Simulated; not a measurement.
# Cl4Mg2, r2SCAN: a self-consistent calculation at fixed positions

Program: an electronic-structure code (development build), plane waves with its own PAW datasets. The cell is strained, with displaced atoms. It was generated, and needn't be a real material.

## Input

Lengths are in Å, energies in eV and positions fractional. Keys for the starting density, mixing and convergence are left out.

```yaml
crystal:
  lattice:
    - [5.206302, 2.975303, 0.018248]
    - [-1.769064, 3.033553, -0.05542]
    - [1.795509, 0.922084, 5.736984]
  atoms:
    - { symbol: Cl, position: [0.227904, 0.486275, 0.812561] }
    - { symbol: Cl, position: [0.725846, 0.004742, 0.821764] }
    - { symbol: Cl, position: [0.269526, 0.005552, 0.181721] }
    - { symbol: Cl, position: [0.772338, 0.501009, 0.176163] }
    - { symbol: Mg, position: [0.000641, 0.000988, 0.003472] }
    - { symbol: Mg, position: [0.500056, 0.492439, 0.002849] }
kpoints:
  mp_grid: { grid: [3, 5, 3], shift: [0.5, 0.0, 0.0] }
magnetization:
  spin_polarized: false
scf:
  occupations: { method: fermi_dirac }
  lower_state_search: "off"
hamiltonian:
  pseudopotentials: { kind: paw }
  xc: r2scan
basis:
  ecutwfc: 500
```

## Result

- Free energy: -8196.6690 eV per cell, -1366.1115 eV per atom (its zero depends on the PAW datasets)
- Energy extrapolated to zero smearing: -8196.6690 eV per cell
- Valence electrons: 48
- k-points at the start of the run: 23
- Spin: not polarised

Electrons near each atom are the smooth valence density's integral over a sphere (radii in Å: Cl 1.28, Mg 1.40). The spheres may overlap, only waves up to 11 Å⁻¹ are summed, and the values aren't ionic charges.

| Atom | Electrons |
|---|---|
| Cl 1 | 6.46 |
| Cl 2 | 6.49 |
| Cl 3 | 6.48 |
| Cl 4 | 6.50 |
| Mg 5 | 9.92 |
| Mg 6 | 9.91 |

Long-wave Fourier components of the smooth valence density, as its integral over the cell times exp(-iG·r), in electrons:

| h k l | d, Å | Re | Im |
|---|---|---|---|
| 0 0 1 | 5.729 | 27.2 | -0.21 |
| 1 0 0 | 5.651 | 0.03 | -0.05 |
| 1 0 1 | 4.931 | 0.04 | 0.26 |
| 0 1 0 | 3.510 | 0.02 | -1.04 |
| 1 0 -1 | 3.483 | -0.04 | 0.44 |
| 0 1 -1 | 3.036 | -0.20 | -0.46 |
| 1 0 2 | 2.990 | -0.15 | 0.28 |
| 1 1 0 | 2.985 | 11.8 | 0.22 |
| 1 -1 0 | 2.979 | 12.5 | -0.35 |
| 2 0 1 | 2.956 | 11.8 | -0.40 |
| 0 1 1 | 2.952 | 0.36 | -0.74 |
| 1 -1 1 | 2.894 | 1.06 | -0.81 |
| 0 0 2 | 2.864 | 5.70 | -0.77 |
| 1 1 1 | 2.826 | 1.24 | -0.31 |

This state isn't known to be the ground state.
